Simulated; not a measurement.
# SBeO4Bi3K3, a composed functional: a self-consistent calculation at fixed positions

Program: an electronic-structure code (development build), plane waves with its own PAW datasets. The cell is a stack of two films. It was generated, and needn't be a real material.

## Input

Lengths are in Å, energies in eV and positions fractional. Keys for the starting density, mixing and convergence are left out.

```yaml
crystal:
  lattice:
    - [4.606284, -0.002746, -0.005772]
    - [0.002746, -4.611685, 0.001914]
    - [-0.018392, -0.006098, 14.668494]
  atoms:
    - { symbol: S, position: [0.860839, 0.799766, 0.198989] }
    - { symbol: Be, position: [0.837253, 0.280377, 0.086045] }
    - { symbol: O, position: [0.704234, 0.053679, 0.13621] }
    - { symbol: O, position: [0.585956, 0.449277, 0.02345] }
    - { symbol: O, position: [0.96029, 0.548009, 0.125164] }
    - { symbol: O, position: [0.101729, 0.19392, 0.025695] }
    - { symbol: Bi, position: [0.890135, 0.303459, 0.374068] }
    - { symbol: Bi, position: [0.334233, 0.798585, 0.624445] }
    - { symbol: Bi, position: [0.896994, 0.312921, 0.854449] }
    - { symbol: K, position: [0.374847, 0.825035, 0.372251] }
    - { symbol: K, position: [0.870091, 0.306349, 0.622812] }
    - { symbol: K, position: [0.372704, 0.807092, 0.846458] }
kpoints:
  mp_grid: { grid: [4, 4, 2], shift: [0.5, 0.5, 0.0] }
magnetization:
  spin_polarized: false
scf:
  occupations: { method: fermi_dirac }
  lower_state_search: "off"
hamiltonian:
  pseudopotentials: { kind: paw }
  xc: { exchange: { rpw86: 0.46, slater: 0.54 }, correlation: pbe }
basis:
  ecutwfc: 420
```

## Result

- Free energy: -44381.8023 eV per cell, -3698.4835 eV per atom (its zero depends on the PAW datasets)
- Energy extrapolated to zero smearing: -44381.5691 eV per cell
- Valence electrons: 104
- k-points at the start of the run: 16
- Spin: not polarised

Electrons near each atom are the smooth valence density's integral over a sphere (radii in Å: S 1.32, Be 1.31, O 0.95, Bi 1.40, K 1.40). The spheres may overlap, only waves up to 11 Å⁻¹ are summed, and the values aren't ionic charges.

| Atom | Electrons |
|---|---|
| S 1 | 6.09 |
| Be 2 | 6.21 |
| O 3 | 5.78 |
| O 4 | 5.32 |
| O 5 | 5.73 |
| O 6 | 5.39 |
| Bi 7 | 12.77 |
| Bi 8 | 12.81 |
| Bi 9 | 12.66 |
| K 10 | 7.90 |
| K 11 | 7.92 |
| K 12 | 7.90 |

Long-wave Fourier components of the smooth valence density, as its integral over the cell times exp(-iG·r), in electrons:

| h k l | d, Å | Re | Im |
|---|---|---|---|
| 0 0 1 | 14.668 | 4.35 | 1.37 |
| 0 0 2 | 7.334 | 0.74 | 0.64 |
| 0 0 3 | 4.889 | 6.90 | -3.71 |
| 0 1 0 | 4.612 | -3.68 | -8.11 |
| 1 0 0 | 4.606 | 13.3 | 9.25 |
| 0 1 1 | 4.400 | -6.24 | -9.66 |
| 0 1 -1 | 4.398 | -3.07 | -7.56 |
| 1 0 -1 | 4.398 | -7.28 | 13.6 |
| 1 0 1 | 4.391 | 15.5 | 2.87 |
| 0 1 2 | 3.905 | 5.83 | -11.2 |
| 1 0 -2 | 3.905 | -2.18 | -5.43 |
| 0 1 -2 | 3.903 | -14.6 | -6.00 |
| 1 0 2 | 3.896 | -1.97 | 0.02 |
| 0 0 4 | 3.667 | -44.3 | -11.6 |

This state isn't known to be the ground state.
